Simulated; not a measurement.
# Cl6Cs2Re, PBE: a self-consistent calculation at fixed positions

Program: an electronic-structure code (development build), plane waves with its own PAW datasets. The cell is a known structure type with other elements put in, then strained and with its atoms displaced. It was generated, and needn't be a real material.

## Input

Lengths are in Å, energies in eV and positions fractional. Keys for the starting density, mixing and convergence are left out.

```yaml
crystal:
  lattice:
    - [-0.077275, 5.029121, 5.088109]
    - [4.965733, 0.038962, 4.971872]
    - [5.038381, 4.985532, -0.033686]
  atoms:
    - { symbol: Cl, position: [0.729551, 0.216102, 0.270259] }
    - { symbol: Cl, position: [0.243325, 0.794498, 0.225538] }
    - { symbol: Cl, position: [0.222371, 0.75641, 0.796084] }
    - { symbol: Cl, position: [0.780576, 0.225622, 0.758386] }
    - { symbol: Cl, position: [0.231906, 0.236935, 0.763702] }
    - { symbol: Cl, position: [0.790737, 0.743333, 0.229709] }
    - { symbol: Cs, position: [0.250133, 0.241487, 0.252138] }
    - { symbol: Cs, position: [0.762107, 0.736404, 0.729867] }
    - { symbol: Re, position: [0.991572, 0.013113, 0.984443] }
kpoints:
  mp_grid: { grid: [3, 3, 3], shift: [0.0, 0.5, 0.0] }
magnetization:
  spin_polarized: false
scf:
  occupations: { method: cold, width: 0.029 }
  lower_state_search: "off"
hamiltonian:
  pseudopotentials: { kind: paw }
  xc: pbe
basis:
  ecutwfc: 420
```

## Result

- Free energy: -28697.0493 eV per cell, -3188.5610 eV per atom (its zero depends on the PAW datasets)
- Energy extrapolated to zero smearing: -28697.0491 eV per cell
- Valence electrons: 75
- k-points at the start of the run: 14
- Spin: not polarised

Electrons near each atom are the smooth valence density's integral over a sphere (radii in Å: Cl 1.28, Cs 1.40, Re 1.40). The spheres may overlap, only waves up to 11 Å⁻¹ are summed, and the values aren't ionic charges.

| Atom | Electrons |
|---|---|
| Cl 1 | 6.21 |
| Cl 2 | 6.23 |
| Cl 3 | 6.32 |
| Cl 4 | 6.36 |
| Cl 5 | 6.27 |
| Cl 6 | 6.26 |
| Cs 7 | 6.70 |
| Cs 8 | 6.70 |
| Re 9 | 13.77 |

Long-wave Fourier components of the smooth valence density, as the integral over the cell of the density times exp(-iG·r), in electrons:

| h k l | d, Å | Re | Im |
|---|---|---|---|
| 1 0 0 | 5.893 | 16.7 | 0.39 |
| 0 0 1 | 5.825 | 14.8 | 0.89 |
| 1 1 1 | 5.774 | 16.3 | 0.84 |
| 0 1 0 | 5.715 | 16.3 | -0.98 |
| 1 1 0 | 5.045 | 10.7 | 0.45 |
| 0 1 1 | 5.039 | 11.3 | 0.80 |
| 1 0 1 | 4.987 | 11.1 | 0.65 |
| 1 0 -1 | 3.619 | 9.86 | -4.62 |
| 2 1 1 | 3.576 | 9.10 | 4.99 |
| 1 -1 0 | 3.546 | 9.08 | -1.15 |
| 1 1 2 | 3.544 | 9.02 | 4.82 |
| 0 1 -1 | 3.518 | 8.78 | 1.42 |
| 1 2 1 | 3.513 | 8.86 | -1.70 |
| 2 1 0 | 3.078 | 4.75 | 0.17 |

This state isn't known to be the ground state.
